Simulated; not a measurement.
# Sn2Se4Cd, r2SCAN: a self-consistent calculation at fixed positions

Program: an electronic-structure code (development build), plane waves with its own PAW datasets. The cell is a known structure type with other elements put in, then strained and with its atoms displaced. It was generated, and needn't be a real material.

## Input

Lengths are in Å, energies in eV and positions fractional. Keys for the starting density, mixing and convergence are left out.

```yaml
crystal:
  lattice:
    - [0.01066, 5.62713, 0.087955]
    - [5.732418, 0.01066, -0.031756]
    - [2.902256, 2.733815, -5.232005]
  atoms:
    - { symbol: Sn, position: [0.718521, 0.258196, 0.515894] }
    - { symbol: Se, position: [0.406804, 0.474821, 0.702422] }
    - { symbol: Se, position: [0.609817, 0.05682, 0.343108] }
    - { symbol: Se, position: [0.977781, 0.881038, 0.688107] }
    - { symbol: Se, position: [0.158007, 0.618074, 0.2728] }
    - { symbol: Sn, position: [0.511558, 0.566549, 0.976409] }
    - { symbol: Cd, position: [0.0113, 0.968375, 0.963374] }
kpoints:
  mp_grid: { grid: [4, 4, 4], shift: [0.0, 0.5, 0.0] }
magnetization:
  spin_polarized: false
scf:
  occupations: { method: fermi_dirac }
  lower_state_search: "off"
hamiltonian:
  pseudopotentials: { kind: paw }
  xc: r2scan
basis:
  ecutwfc: 500
```

## Result

- Free energy: -42254.8512 eV per cell, -6036.4073 eV per atom (its zero depends on the PAW datasets)
- Energy extrapolated to zero smearing: -42254.7884 eV per cell
- Valence electrons: 112
- k-points at the start of the run: 32
- Spin: not polarised

Electrons near each atom are the smooth valence density's integral over a sphere (radii in Å: Sn 1.40, Se 1.40, Cd 1.40). The spheres may overlap, only waves up to 11 Å⁻¹ are summed, and the values aren't ionic charges.

| Atom | Electrons |
|---|---|
| Sn 1 | 12.69 |
| Se 2 | 15.28 |
| Se 3 | 15.30 |
| Se 4 | 15.41 |
| Se 5 | 15.31 |
| Sn 6 | 12.55 |
| Cd 7 | 19.02 |

Long-wave Fourier components of the smooth valence density, as its integral over the cell times exp(-iG·r), in electrons:

| h k l | d, Å | Re | Im |
|---|---|---|---|
| 0 0 1 | 5.258 | -2.35 | 7.51 |
| 0 1 1 | 5.057 | -0.54 | 15.1 |
| 1 0 0 | 5.027 | 2.80 | 2.05 |
| 0 1 0 | 5.009 | 5.23 | 8.40 |
| 1 0 1 | 4.896 | 11.1 | -7.66 |
| 1 1 1 | 4.023 | 15.8 | 7.15 |
| 1 -1 0 | 4.007 | 12.5 | 2.02 |
| 1 -1 -1 | 3.235 | 22.4 | -42.2 |
| 1 1 0 | 3.218 | 41.8 | 36.7 |
| 1 1 2 | 3.172 | 15.1 | -36.0 |
| 1 -1 1 | 3.141 | 37.8 | 41.2 |
| 1 0 -1 | 3.018 | 8.69 | -13.8 |
| 0 1 2 | 3.006 | 13.1 | -0.37 |
| 0 1 -1 | 2.975 | 2.87 | 14.2 |

This state isn't known to be the ground state.
